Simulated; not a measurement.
# Al2Fe4O8, BLYP: a self-consistent calculation at fixed positions

Program: an electronic-structure code (development build), plane waves with its own PAW datasets. The cell is a known structure type with other elements put in, at an estimated volume. It was generated, and needn't be a real material.

## Input

Lengths are in Å, energies in eV and positions fractional. Keys for the starting density, mixing and convergence are left out.

```yaml
crystal:
  lattice:
    - [2.32031049, 4.01889159, 0.0]
    - [-2.32031049, 4.01889159, 0.0]
    - [0.0, 0.0, 7.81456843]
  atoms:
    - { symbol: Al, position: [0.0, 0.0, 0.25] }
    - { symbol: Al, position: [0.0, 0.0, 0.75] }
    - { symbol: Fe, position: [0.3333, 0.3334, 0.051] }
    - { symbol: Fe, position: [0.6666, 0.6667, 0.551] }
    - { symbol: Fe, position: [0.3333, 0.3334, 0.449] }
    - { symbol: Fe, position: [0.6667, 0.6667, 0.949] }
    - { symbol: O, position: [0.3333, 0.3334, 0.25] }
    - { symbol: O, position: [0.6666, 0.6667, 0.75] }
    - { symbol: O, position: [0.343, 0.657, 0.0] }
    - { symbol: O, position: [0.343, 0.0, 0.5] }
    - { symbol: O, position: [0.0, 0.343, 0.0] }
    - { symbol: O, position: [0.657, 0.343, 0.5] }
    - { symbol: O, position: [0.657, 0.0, 0.0] }
    - { symbol: O, position: [0.0, 0.657, 0.5] }
kpoints:
  mp_grid: { grid: [5, 5, 3], shift: [0.0, 0.0, 0.0] }
magnetization:
  spin_polarized: false
scf:
  occupations: { method: gaussian, width: 0.1293 }
  lower_state_search: "off"
hamiltonian:
  pseudopotentials: { kind: paw }
  xc: blyp
basis:
  ecutwfc: 420
```

## Result

- Free energy: -23568.9638 eV per cell, -1683.4974 eV per atom (its zero depends on the PAW datasets)
- Energy extrapolated to zero smearing: -23568.9240 eV per cell
- Valence electrons: 118
- k-points at the start of the run: 38
- Spin: not polarised

Electrons near each atom are the smooth valence density's integral over a sphere (radii in Å: Al 1.40, Fe 1.40, O 0.95). The spheres may overlap, only waves up to 11 Å⁻¹ are summed, and the values aren't ionic charges.

| Atom | Electrons |
|---|---|
| Al 1 | 1.77 |
| Al 2 | 1.77 |
| Fe 3 | 20.63 |
| Fe 4 | 20.63 |
| Fe 5 | 20.63 |
| Fe 6 | 20.63 |
| O 7 | 6.17 |
| O 8 | 6.17 |
| O 9 | 6.12 |
| O 10 | 6.12 |
| O 11 | 6.12 |
| O 12 | 6.12 |
| O 13 | 6.12 |
| O 14 | 6.12 |

Long-wave Fourier components of the smooth valence density, as its integral over the cell times exp(-iG·r), in electrons:

| h k l | d, Å | Re | Im |
|---|---|---|---|
| 0 1 0 | 4.019 | -29.7 | 0.01 |
| 1 0 0 | 4.019 | -29.7 | -0.01 |
| 1 1 0 | 4.019 | -29.7 | 0.00 |
| 0 0 2 | 3.907 | 59.2 | 0.00 |
| 0 1 1 | 3.574 | -22.0 | 0.01 |
| 0 1 -1 | 3.574 | 22.0 | -0.01 |
| 1 0 1 | 3.574 | -22.0 | 0.00 |
| 1 0 -1 | 3.574 | 22.0 | 0.01 |
| 1 1 1 | 3.574 | 22.0 | 0.00 |
| 1 1 -1 | 3.574 | -22.0 | 0.01 |
| 0 1 2 | 2.801 | -14.8 | 0.00 |
| 0 1 -2 | 2.801 | -14.8 | 0.00 |
| 1 0 2 | 2.801 | -14.8 | 0.00 |
| 1 0 -2 | 2.801 | -14.8 | -0.01 |

This state isn't known to be the ground state.
